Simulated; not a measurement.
# Er4As4, PBE +U: a self-consistent calculation at fixed positions

Program: an electronic-structure code (development build), plane waves with its own PAW datasets. The cell is strained, with displaced atoms. It was generated, and needn't be a real material.

## Input

Lengths are in Å, energies in eV and positions fractional. Keys for the starting density, mixing and convergence are left out.

```yaml
crystal:
  lattice:
    - [-2.854644, 5.708099, 2.854723]
    - [2.853749, -2.853828, 5.708107]
    - [2.853157, 2.853292, 2.8e-05]
  atoms:
    - { symbol: Er, position: [0.015953, 0.003868, 0.984284] }
    - { symbol: Er, position: [0.997032, 0.504603, 0.552172] }
    - { symbol: Er, position: [0.492689, 0.756505, 0.731288] }
    - { symbol: Er, position: [0.5119, 0.235586, 0.245885] }
    - { symbol: As, position: [0.299386, 0.390697, 0.884456] }
    - { symbol: As, position: [0.233879, 0.875979, 0.430302] }
    - { symbol: As, position: [0.749921, 0.135819, 0.593008] }
    - { symbol: As, position: [0.759311, 0.648265, 0.10831] }
kpoints:
  mp_grid: { grid: [3, 3, 5], shift: [0.5, 0.0, 0.0] }
magnetization:
  spin_polarized: false
scf:
  occupations: { method: fermi_dirac, width: 0.0508 }
hamiltonian:
  pseudopotentials: { kind: paw }
  xc: pbe
  hubbard:
    projectors: all-electron-ortho-atomic
    sites: [{ species: Er, l: f, u_eff: 7.27 }]
basis:
  ecutwfc: 420
```

## Result

- Free energy: -67768.5715 eV per cell, -8471.0714 eV per atom (its zero depends on the PAW datasets)
- Energy extrapolated to zero smearing: -67768.5416 eV per cell
- Valence electrons: 148
- k-points at the start of the run: 23
- Spin: not polarised

Electrons near each atom are the smooth valence density's integral over a sphere (radii in Å: Er 1.40, As 1.40). The spheres may overlap, only waves up to 11 Å⁻¹ are summed, and the values aren't ionic charges.

| Atom | Electrons |
|---|---|
| Er 1 | 20.19 |
| Er 2 | 20.14 |
| Er 3 | 20.19 |
| Er 4 | 20.21 |
| As 5 | 14.15 |
| As 6 | 14.29 |
| As 7 | 14.20 |
| As 8 | 14.16 |

Eigenvalues of the Hubbard occupation matrices (for one spin):

- Er 1 4f: 0.00 0.97 0.97 0.98 0.99 0.99 1.00
- Er 2 4f: 0.00 0.97 0.98 0.98 0.99 0.99 1.00
- Er 3 4f: 0.00 0.97 0.97 0.98 0.99 0.99 1.00
- Er 4 4f: 0.00 0.96 0.98 0.98 0.99 0.99 1.00

Long-wave Fourier components of the smooth valence density, as its integral over the cell times exp(-iG·r), in electrons:

| h k l | d, Å | Re | Im |
|---|---|---|---|
| 0 1 0 | 6.884 | 2.63 | 1.80 |
| 1 0 0 | 6.592 | -2.04 | -0.34 |
| 1 -1 0 | 5.238 | -1.81 | -5.06 |
| 1 1 0 | 4.394 | 3.67 | 2.95 |
| 1 0 1 | 3.858 | 4.50 | 3.53 |
| 0 0 1 | 3.858 | -3.28 | 8.85 |
| 0 2 0 | 3.442 | -2.12 | -2.90 |
| 1 -1 1 | 3.441 | 10.5 | -5.17 |
| 0 1 1 | 3.441 | -7.51 | -6.73 |
| 2 0 0 | 3.296 | 20.7 | 1.93 |
| 1 -2 0 | 3.295 | 18.9 | -5.53 |
| 1 1 1 | 3.295 | 19.7 | 4.18 |
| 0 1 -1 | 3.295 | 19.3 | 3.56 |
| 2 -1 0 | 3.197 | -0.38 | -8.73 |

This state isn't known to be the ground state.
